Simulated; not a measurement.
# P3Pt, r2SCAN: a self-consistent calculation at fixed positions

Program: an electronic-structure code (development build), plane waves with its own PAW datasets. The cell is a known structure type with other elements put in, then strained and with its atoms displaced. It was generated, and needn't be a real material.

## Input

Lengths are in Å, energies in eV and positions fractional. Keys for the starting density, mixing and convergence are left out.

```yaml
crystal:
  lattice:
    - [4.141127, -0.023688, 0.000784]
    - [-0.023688, 4.166084, -0.008824]
    - [0.000784, -0.008824, 4.178112]
  atoms:
    - { symbol: P, position: [0.973067, 0.51163, 0.50849] }
    - { symbol: P, position: [0.490217, 0.029125, 0.539969] }
    - { symbol: P, position: [0.493897, 0.561289, 0.083378] }
    - { symbol: Pt, position: [0.995788, 0.079671, 0.089507] }
kpoints:
  mp_grid: { grid: [4, 4, 4], shift: [0.5, 0.0, 0.5] }
magnetization:
  spin_polarized: false
scf:
  occupations: { method: fermi_dirac }
  lower_state_search: "off"
hamiltonian:
  pseudopotentials: { kind: paw }
  xc: r2scan
basis:
  ecutwfc: 500
```

## Result

- Free energy: -14810.9028 eV per cell, -3702.7257 eV per atom (its zero depends on the PAW datasets)
- Energy extrapolated to zero smearing: -14810.8627 eV per cell
- Valence electrons: 33
- k-points at the start of the run: 32
- Spin: not polarised

Electrons near each atom are the smooth valence density's integral over a sphere (radii in Å: P 1.39, Pt 1.40). The spheres may overlap, only waves up to 11 Å⁻¹ are summed, and the values aren't ionic charges.

| Atom | Electrons |
|---|---|
| P 1 | 4.17 |
| P 2 | 4.06 |
| P 3 | 4.09 |
| Pt 4 | 16.81 |

Long-wave Fourier components of the smooth valence density, as its integral over the cell times exp(-iG·r), in electrons:

| h k l | d, Å | Re | Im |
|---|---|---|---|
| 0 0 1 | 4.178 | 8.44 | -7.86 |
| 0 1 0 | 4.166 | 9.30 | -5.80 |
| 1 0 0 | 4.141 | 10.8 | 0.55 |
| 0 1 -1 | 2.956 | 9.13 | 0.31 |
| 1 -1 0 | 2.954 | 7.61 | 5.31 |
| 0 1 1 | 2.944 | 4.33 | -7.66 |
| 1 0 1 | 2.942 | 7.73 | -5.23 |
| 1 0 -1 | 2.941 | 7.47 | 5.25 |
| 1 1 0 | 2.920 | 7.79 | -5.38 |
| 1 -1 1 | 2.416 | 11.1 | -0.25 |
| 1 -1 -1 | 2.408 | 5.93 | 8.93 |
| 1 1 -1 | 2.397 | 10.8 | 1.13 |
| 1 1 1 | 2.390 | 6.34 | -8.19 |
| 0 0 2 | 2.089 | 3.84 | -6.79 |

This state isn't known to be the ground state.
